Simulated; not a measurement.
# Ba2Ga2H2Sn2, PBE: a self-consistent calculation at fixed positions

Program: an electronic-structure code (development build), plane waves with its own PAW datasets. The cell is strained, with displaced atoms. It was generated, and needn't be a real material.

## Input

Lengths are in Å, energies in eV and positions fractional. Keys for the starting density, mixing and convergence are left out.

```yaml
crystal:
  lattice:
    - [7.027801, 4.117391, 0.038987]
    - [-2.325728, 4.088167, -0.032534]
    - [0.041557, -0.019664, 5.371779]
  atoms:
    - { symbol: Ba, position: [0.002558, 0.023952, 0.978863] }
    - { symbol: Ba, position: [0.502791, 0.513977, 0.016266] }
    - { symbol: Ga, position: [0.333632, 0.011414, 0.544075] }
    - { symbol: Ga, position: [0.815885, 0.478002, 0.552942] }
    - { symbol: H, position: [0.335424, 0.979727, 0.85699] }
    - { symbol: H, position: [0.851134, 0.487482, 0.896651] }
    - { symbol: Sn, position: [0.165304, 0.519936, 0.42668] }
    - { symbol: Sn, position: [0.678426, 0.997651, 0.4503] }
kpoints:
  mp_grid: { grid: [3, 4, 4], shift: [0.5, 0.5, 0.5] }
magnetization:
  spin_polarized: false
scf:
  occupations: { method: cold, width: 0.0272 }
  lower_state_search: "off"
hamiltonian:
  pseudopotentials: { kind: paw }
  xc: pbe
basis:
  ecutwfc: 420
```

## Result

- Free energy: -31549.0682 eV per cell, -3943.6335 eV per atom (its zero depends on the PAW datasets)
- Energy extrapolated to zero smearing: -31549.0682 eV per cell
- Valence electrons: 76
- k-points at the start of the run: 24
- Spin: not polarised

Electrons near each atom are the smooth valence density's integral over a sphere (radii in Å: Ba 1.40, Ga 1.40, H 0.66, Sn 1.40). The spheres may overlap, only waves up to 11 Å⁻¹ are summed, and the values aren't ionic charges.

| Atom | Electrons |
|---|---|
| Ba 1 | 7.35 |
| Ba 2 | 7.35 |
| Ga 3 | 12.02 |
| Ga 4 | 11.99 |
| H 5 | 0.66 |
| H 6 | 0.64 |
| Sn 7 | 12.26 |
| Sn 8 | 12.34 |

Long-wave Fourier components of the smooth valence density, as its integral over the cell times exp(-iG·r), in electrons:

| h k l | d, Å | Re | Im |
|---|---|---|---|
| 1 0 0 | 8.144 | -0.17 | 1.06 |
| 0 0 1 | 5.371 | -28.2 | -0.44 |
| 0 1 0 | 4.703 | 0.10 | -1.10 |
| 1 0 1 | 4.504 | -0.81 | -0.84 |
| 1 0 -1 | 4.464 | 2.46 | -1.42 |
| 1 1 0 | 4.095 | -7.77 | -3.06 |
| 2 0 0 | 4.072 | -13.8 | 1.01 |
| 1 -1 0 | 4.050 | -11.3 | -1.13 |
| 0 1 -1 | 3.563 | -2.32 | -1.39 |
| 0 1 1 | 3.514 | 0.26 | 2.44 |
| 1 1 -1 | 3.268 | 9.48 | -0.61 |
| 1 -1 1 | 3.260 | 35.3 | 2.29 |
| 2 0 1 | 3.260 | 15.9 | -0.50 |
| 1 1 1 | 3.245 | 33.6 | -0.30 |

This state isn't known to be the ground state.
